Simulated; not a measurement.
# Rb2Pa2F12, PBE: a self-consistent calculation at fixed positions

Program: an electronic-structure code (development build), plane waves with its own PAW datasets. The cell is disordered. It was generated, and needn't be a real material.

## Input

Lengths are in Å, energies in eV and positions fractional. Keys for the starting density, mixing and convergence are left out.

```yaml
crystal:
  lattice:
    - [5.861873, -0.200037, -1.020679]
    - [-0.128589, 7.214349, 0.110902]
    - [0.667197, -0.173266, 7.010617]
  atoms:
    - { symbol: Rb, position: [0.004122, 0.848897, 0.663595] }
    - { symbol: Rb, position: [0.649505, 0.575309, 0.223097] }
    - { symbol: Pa, position: [0.065952, 0.338008, 0.914175] }
    - { symbol: Pa, position: [0.564558, 0.073707, 0.304815] }
    - { symbol: F, position: [0.965681, 0.45694, 0.538006] }
    - { symbol: F, position: [0.113808, 0.706068, 0.166378] }
    - { symbol: F, position: [0.707602, 0.887597, 0.971709] }
    - { symbol: F, position: [0.484641, 0.81267, 0.784852] }
    - { symbol: F, position: [0.394211, 0.204693, 0.695544] }
    - { symbol: F, position: [0.571977, 0.299685, 0.913002] }
    - { symbol: F, position: [0.607996, 0.596543, 0.714579] }
    - { symbol: F, position: [0.443595, 0.773692, 0.526964] }
    - { symbol: F, position: [0.505658, 0.050848, 0.880681] }
    - { symbol: F, position: [0.69595, 0.223835, 0.664056] }
    - { symbol: F, position: [0.117312, 0.937951, 0.275363] }
    - { symbol: F, position: [0.36672, 0.501087, 0.558511] }
kpoints:
  mp_grid: { grid: [3, 3, 3], shift: [0.0, 0.0, 0.5] }
magnetization:
  spin_polarized: false
scf:
  occupations: { method: fermi_dirac }
  lower_state_search: "off"
hamiltonian:
  pseudopotentials: { kind: paw }
  xc: pbe
basis:
  ecutwfc: 420
```

## Result

- Free energy: -43509.5251 eV per cell, -2719.3453 eV per atom (its zero depends on the PAW datasets)
- Energy extrapolated to zero smearing: -43508.9876 eV per cell
- Valence electrons: 128
- k-points at the start of the run: 14
- Spin: not polarised

Electrons near each atom are the smooth valence density's integral over a sphere (radii in Å: Rb 1.40, Pa 1.40, F 0.96). The spheres may overlap, only waves up to 11 Å⁻¹ are summed, and the values aren't ionic charges.

| Atom | Electrons |
|---|---|
| Rb 1 | 7.45 |
| Rb 2 | 7.46 |
| Pa 3 | 9.40 |
| Pa 4 | 9.41 |
| F 5 | 6.58 |
| F 6 | 6.58 |
| F 7 | 6.61 |
| F 8 | 6.52 |
| F 9 | 6.60 |
| F 10 | 6.61 |
| F 11 | 6.51 |
| F 12 | 6.59 |
| F 13 | 6.55 |
| F 14 | 6.62 |
| F 15 | 6.58 |
| F 16 | 6.50 |

Long-wave Fourier components of the smooth valence density, as the integral over the cell of the density times exp(-iG·r), in electrons:

| h k l | d, Å | Re | Im |
|---|---|---|---|
| 0 1 0 | 7.205 | 2.95 | 3.19 |
| 0 0 1 | 7.023 | -3.20 | 21.9 |
| 1 0 0 | 5.927 | -24.6 | 5.91 |
| 0 1 -1 | 5.068 | -3.26 | -1.05 |
| 0 1 1 | 4.991 | 20.0 | -10.1 |
| 1 0 -1 | 4.713 | 5.66 | 22.4 |
| 1 -1 0 | 4.705 | -12.7 | -3.50 |
| 1 1 0 | 4.459 | -4.35 | 4.42 |
| 1 0 1 | 4.366 | -3.13 | -8.91 |
| 1 -1 -1 | 4.006 | 9.54 | -1.46 |
| 1 1 -1 | 3.885 | -13.2 | 12.6 |
| 1 -1 1 | 3.819 | -7.41 | 0.85 |
| 1 1 1 | 3.654 | -9.27 | -1.09 |
| 0 2 0 | 3.603 | -5.03 | 6.47 |

This state isn't known to be the ground state.
